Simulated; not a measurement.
# Pt4Si4Yb2, PBE: a self-consistent calculation at fixed positions

Program: an electronic-structure code (development build), plane waves with its own PAW datasets. The cell matches entry 1538211 of the Crystallography Open Database, at 1.028 times its volume per atom.

## Input

Lengths are in Å, energies in eV and positions fractional. Keys for the starting density, mixing and convergence are left out.

```yaml
crystal:
  lattice:
    - [0.0, 0.0, 10.00135411]
    - [-4.16047691, 4.16047691, 0.0]
    - [2.08023846, 2.08023846, -5.00067706]
  atoms:
    - { symbol: Pt, position: [0.0, 0.75, 0.5] }
    - { symbol: Pt, position: [0.5, 0.25, 0.5] }
    - { symbol: Pt, position: [0.0, 0.25, 0.5] }
    - { symbol: Pt, position: [0.5, 0.75, 0.5] }
    - { symbol: Si, position: [0.375, 0.0, 0.0] }
    - { symbol: Si, position: [0.875, 0.5, 0.0] }
    - { symbol: Si, position: [0.125, 0.5, 0.0] }
    - { symbol: Si, position: [0.625, 0.0, 0.0] }
    - { symbol: Yb, position: [0.0, 0.0, 0.0], spin: 1.0 }
    - { symbol: Yb, position: [0.5, 0.5, 0.0], spin: 1.0 }
kpoints:
  mp_grid: { grid: [4, 3, 6], shift: [0.0, 0.0, 0.0] }
magnetization:
  spin_polarized: true
scf:
  occupations: { method: cold, width: 0.185 }
hamiltonian:
  pseudopotentials: { kind: paw }
  xc: pbe
basis:
  ecutwfc: 420
```

## Result

- Free energy: -80234.4003 eV per cell, -8023.4400 eV per atom (its zero depends on the PAW datasets)
- Energy extrapolated to zero smearing: -80234.4997 eV per cell
- Valence electrons: 136
- k-points at the start of the run: 28
- Spin: collinear
- Total spin moment of the cell: about 0.5 μB

Electrons near each atom are the smooth valence density's integral over a sphere (radii in Å: Pt 1.40, Si 1.40, Yb 1.40). The spheres may overlap, only waves up to 11 Å⁻¹ are summed, and the values aren't ionic charges. The spin moments are the program's own, from other spheres that don't overlap.

| Atom | Electrons | Spin moment, μB |
|---|---|---|
| Pt 1 | 17.27 | 0.00 |
| Pt 2 | 17.27 | 0.00 |
| Pt 3 | 17.27 | 0.00 |
| Pt 4 | 17.27 | 0.00 |
| Si 5 | 3.83 | 0.00 |
| Si 6 | 3.83 | 0.00 |
| Si 7 | 3.83 | 0.00 |
| Si 8 | 3.83 | 0.00 |
| Yb 9 | 22.02 | 0.31 |
| Yb 10 | 22.02 | 0.31 |

Long-wave Fourier components of the smooth valence density, as its integral over the cell times exp(-iG·r), in electrons:

| h k l | d, Å | Re | Im |
|---|---|---|---|
| 2 0 -1 | 5.001 | -18.5 | 0.00 |
| 1 1 0 | 3.841 | 32.0 | 0.00 |
| 1 1 -1 | 3.841 | 32.0 | 0.00 |
| 1 -1 0 | 3.841 | 32.0 | 0.00 |
| 1 -1 -1 | 3.841 | 32.0 | 0.00 |
| 0 0 1 | 2.942 | -6.27 | 0.00 |
| 0 2 0 | 2.942 | -6.25 | 0.00 |
| 3 1 -2 | 2.602 | 31.7 | 0.00 |
| 3 1 -1 | 2.602 | 31.7 | 0.00 |
| 3 -1 -2 | 2.602 | 31.7 | 0.00 |
| 3 -1 -1 | 2.602 | 31.7 | 0.00 |
| 2 0 0 | 2.536 | 65.6 | 0.00 |
| 2 0 -2 | 2.536 | 65.6 | 0.00 |
| 2 2 -1 | 2.536 | 65.6 | 0.00 |

This state isn't known to be the ground state.
